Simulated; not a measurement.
# Cl4PdK2, PBE: a self-consistent calculation at fixed positions

Program: an electronic-structure code (development build), plane waves with its own PAW datasets. The cell is a known structure type with other elements put in, at an estimated volume. It was generated, and needn't be a real material.

## Input

Lengths are in Å, energies in eV and positions fractional. Keys for the starting density, mixing and convergence are left out.

```yaml
crystal:
  lattice:
    - [7.227882, 0.0, 0.0]
    - [0.0, 7.227882, 0.0]
    - [0.0, 0.0, 4.203663]
  atoms:
    - { symbol: Cl, position: [0.23323, 0.23323, 0.0] }
    - { symbol: Cl, position: [0.76677, 0.23323, 0.0] }
    - { symbol: Cl, position: [0.76677, 0.76677, 0.0] }
    - { symbol: Cl, position: [0.23323, 0.76677, 0.0] }
    - { symbol: Pd, position: [0.0, 0.0, 0.0] }
    - { symbol: K, position: [0.5, 0.0, 0.5] }
    - { symbol: K, position: [0.0, 0.5, 0.5] }
kpoints:
  mp_grid: { grid: [3, 3, 4], shift: [0.5, 0.5, 0.5] }
magnetization:
  spin_polarized: false
scf:
  occupations: { method: fermi_dirac }
  lower_state_search: "off"
hamiltonian:
  pseudopotentials: { kind: paw }
  xc: pbe
basis:
  ecutwfc: 420
```

## Result

- Free energy: -14376.1297 eV per cell, -2053.7328 eV per atom (its zero depends on the PAW datasets)
- Energy extrapolated to zero smearing: -14376.1290 eV per cell
- Valence electrons: 64
- k-points at the start of the run: 6
- Spin: not polarised

Electrons near each atom are the smooth valence density's integral over a sphere (radii in Å: Cl 1.28, Pd 1.40, K 1.40). The spheres may overlap, only waves up to 11 Å⁻¹ are summed, and the values aren't ionic charges.

| Atom | Electrons |
|---|---|
| Cl 1 | 6.20 |
| Cl 2 | 6.20 |
| Cl 3 | 6.20 |
| Cl 4 | 6.20 |
| Pd 5 | 17.21 |
| K 6 | 7.80 |
| K 7 | 7.80 |

Long-wave Fourier components of the smooth valence density, as its integral over the cell times exp(-iG·r), in electrons:

| h k l | d, Å | Re | Im |
|---|---|---|---|
| 0 1 0 | 7.228 | 19.2 | 0.00 |
| 1 0 0 | 7.228 | 19.2 | 0.00 |
| 1 1 0 | 5.111 | 1.43 | 0.00 |
| 1 -1 0 | 5.111 | 1.43 | 0.00 |
| 0 0 1 | 4.204 | 21.2 | 0.00 |
| 0 1 1 | 3.634 | 14.9 | 0.00 |
| 0 1 -1 | 3.634 | 14.9 | 0.00 |
| 1 0 1 | 3.634 | 14.9 | 0.00 |
| 1 0 -1 | 3.634 | 14.9 | 0.00 |
| 0 2 0 | 3.614 | 7.58 | 0.00 |
| 2 0 0 | 3.614 | 7.58 | 0.00 |
| 1 1 1 | 3.247 | 23.1 | 0.00 |
| 1 1 -1 | 3.247 | 23.1 | 0.00 |
| 1 -1 1 | 3.247 | 23.1 | 0.00 |

This state isn't known to be the ground state.
